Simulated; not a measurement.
# PuTe, r2SCAN: a self-consistent calculation at fixed positions

Program: an electronic-structure code (development build), plane waves with its own PAW datasets. The cell is a known structure type with other elements put in, at an estimated volume. It was generated, and needn't be a real material.

## Input

Lengths are in Å, energies in eV and positions fractional. Keys for the starting density, mixing and convergence are left out.

```yaml
crystal:
  lattice:
    - [3.917741, 0.0, 0.0]
    - [0.0, 3.917741, 0.0]
    - [0.0, 0.0, 3.917741]
  atoms:
    - { symbol: Pu, position: [0.5, 0.5, 0.5] }
    - { symbol: Te, position: [0.0, 0.0, 0.0] }
kpoints:
  mp_grid: { grid: [5, 5, 5], shift: [0.0, 0.0, 0.0] }
magnetization:
  spin_polarized: false
scf:
  occupations: { method: methfessel_paxton, width: 0.0339 }
hamiltonian:
  pseudopotentials: { kind: paw }
  xc: r2scan
basis:
  ecutwfc: 500
```

## Result

- Free energy: -22072.2144 eV per cell, -11036.1072 eV per atom (its zero depends on the PAW datasets)
- Energy extrapolated to zero smearing: -22072.2145 eV per cell
- Valence electrons: 32
- k-points at the start of the run: 63 (the crystal's symmetry wasn't imposed)
- Spin: not polarised

Electrons near each atom are the smooth valence density's integral over a sphere (radii in Å: Pu 1.40, Te 1.40). The spheres may overlap, only waves up to 11 Å⁻¹ are summed, and the values aren't ionic charges.

| Atom | Electrons |
|---|---|
| Pu 1 | 13.20 |
| Te 2 | 14.21 |

Long-wave Fourier components of the smooth valence density, as the integral over the cell of the density times exp(-iG·r), in electrons:

| h k l | d, Å | Re | Im |
|---|---|---|---|
| 0 0 1 | 3.918 | 1.64 | 0.00 |
| 0 1 0 | 3.918 | 1.64 | 0.00 |
| 1 0 0 | 3.918 | 1.64 | 0.00 |
| 0 1 1 | 2.770 | 15.4 | 0.00 |
| 0 1 -1 | 2.770 | 15.4 | 0.00 |
| 1 0 1 | 2.770 | 15.4 | 0.00 |
| 1 0 -1 | 2.770 | 15.4 | 0.00 |
| 1 1 0 | 2.770 | 15.4 | 0.00 |
| 1 -1 0 | 2.770 | 15.4 | 0.00 |
| 1 1 1 | 2.262 | 2.17 | 0.00 |
| 1 1 -1 | 2.262 | 2.17 | 0.00 |
| 1 -1 1 | 2.262 | 2.17 | 0.00 |
| 1 -1 -1 | 2.262 | 2.11 | 0.00 |
| 0 0 2 | 1.959 | 9.18 | 0.00 |

This state isn't known to be the ground state.
